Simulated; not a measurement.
# Cr4S8Cd2, r2SCAN: a self-consistent calculation at fixed positions

Program: an electronic-structure code (development build), plane waves with its own PAW datasets. The cell is disordered. It was generated, and needn't be a real material.

## Input

Lengths are in Å, energies in eV and positions fractional. Keys for the starting density, mixing and convergence are left out.

```yaml
crystal:
  lattice:
    - [6.047428, -0.877493, -0.310728]
    - [0.666588, 6.284126, -1.417593]
    - [1.95658, -0.018539, 7.777219]
  atoms:
    - { symbol: Cr, position: [0.121002, 0.452469, 0.116632] }
    - { symbol: Cr, position: [0.793432, 0.4664, 0.462869] }
    - { symbol: Cr, position: [0.889442, 0.083822, 0.939313] }
    - { symbol: Cr, position: [0.299004, 0.74697, 0.399539] }
    - { symbol: S, position: [0.807015, 0.448776, 0.813235] }
    - { symbol: S, position: [0.681493, 0.992277, 0.4098] }
    - { symbol: S, position: [0.441113, 0.664885, 0.907002] }
    - { symbol: S, position: [0.2101, 0.522813, 0.672943] }
    - { symbol: S, position: [0.730709, 0.767903, 0.105931] }
    - { symbol: S, position: [0.61721, 0.407696, 0.142972] }
    - { symbol: S, position: [0.969403, 0.084497, 0.596348] }
    - { symbol: S, position: [0.13502, 0.890407, 0.131416] }
    - { symbol: Cd, position: [0.408063, 0.092039, 0.864494] }
    - { symbol: Cd, position: [0.310487, 0.215194, 0.361191] }
kpoints:
  mp_grid: { grid: [3, 3, 3], shift: [0.5, 0.5, 0.0] }
magnetization:
  spin_polarized: false
scf:
  occupations: { method: gaussian, width: 0.0426 }
  lower_state_search: "off"
hamiltonian:
  pseudopotentials: { kind: paw }
  xc: r2scan
basis:
  ecutwfc: 500
```

## Result

- Free energy: -37296.1810 eV per cell, -2664.0129 eV per atom (its zero depends on the PAW datasets)
- Energy extrapolated to zero smearing: -37296.1713 eV per cell
- Valence electrons: 144
- k-points at the start of the run: 14
- Spin: not polarised

Electrons near each atom are the smooth valence density's integral over a sphere (radii in Å: Cr 1.40, S 1.32, Cd 1.40). The spheres may overlap, only waves up to 11 Å⁻¹ are summed, and the values aren't ionic charges.

| Atom | Electrons |
|---|---|
| Cr 1 | 12.69 |
| Cr 2 | 12.55 |
| Cr 3 | 12.75 |
| Cr 4 | 12.64 |
| S 5 | 5.09 |
| S 6 | 5.09 |
| S 7 | 5.08 |
| S 8 | 5.07 |
| S 9 | 5.11 |
| S 10 | 5.17 |
| S 11 | 5.11 |
| S 12 | 5.15 |
| Cd 13 | 18.55 |
| Cd 14 | 18.59 |

Long-wave Fourier components of the smooth valence density, as its integral over the cell times exp(-iG·r), in electrons:

| h k l | d, Å | Re | Im |
|---|---|---|---|
| 0 0 1 | 7.730 | 5.07 | -13.4 |
| 0 1 0 | 6.359 | 2.72 | -21.1 |
| 1 0 0 | 6.004 | -3.20 | -19.0 |
| 0 1 -1 | 5.438 | 8.07 | -15.8 |
| 1 0 1 | 5.252 | -9.00 | 1.85 |
| 0 1 1 | 4.512 | 14.6 | 9.75 |
| 1 1 0 | 4.389 | -12.7 | -6.35 |
| 1 0 -1 | 4.356 | 15.2 | 6.71 |
| 1 -1 0 | 4.343 | -7.56 | -5.94 |
| 1 -1 1 | 4.308 | 2.23 | 3.95 |
| 0 0 2 | 3.865 | 16.1 | 34.5 |
| 1 1 1 | 3.833 | 0.60 | 14.1 |
| 1 1 -1 | 3.801 | -5.43 | 3.72 |
| 0 1 -2 | 3.618 | -13.8 | -23.0 |

This state isn't known to be the ground state.
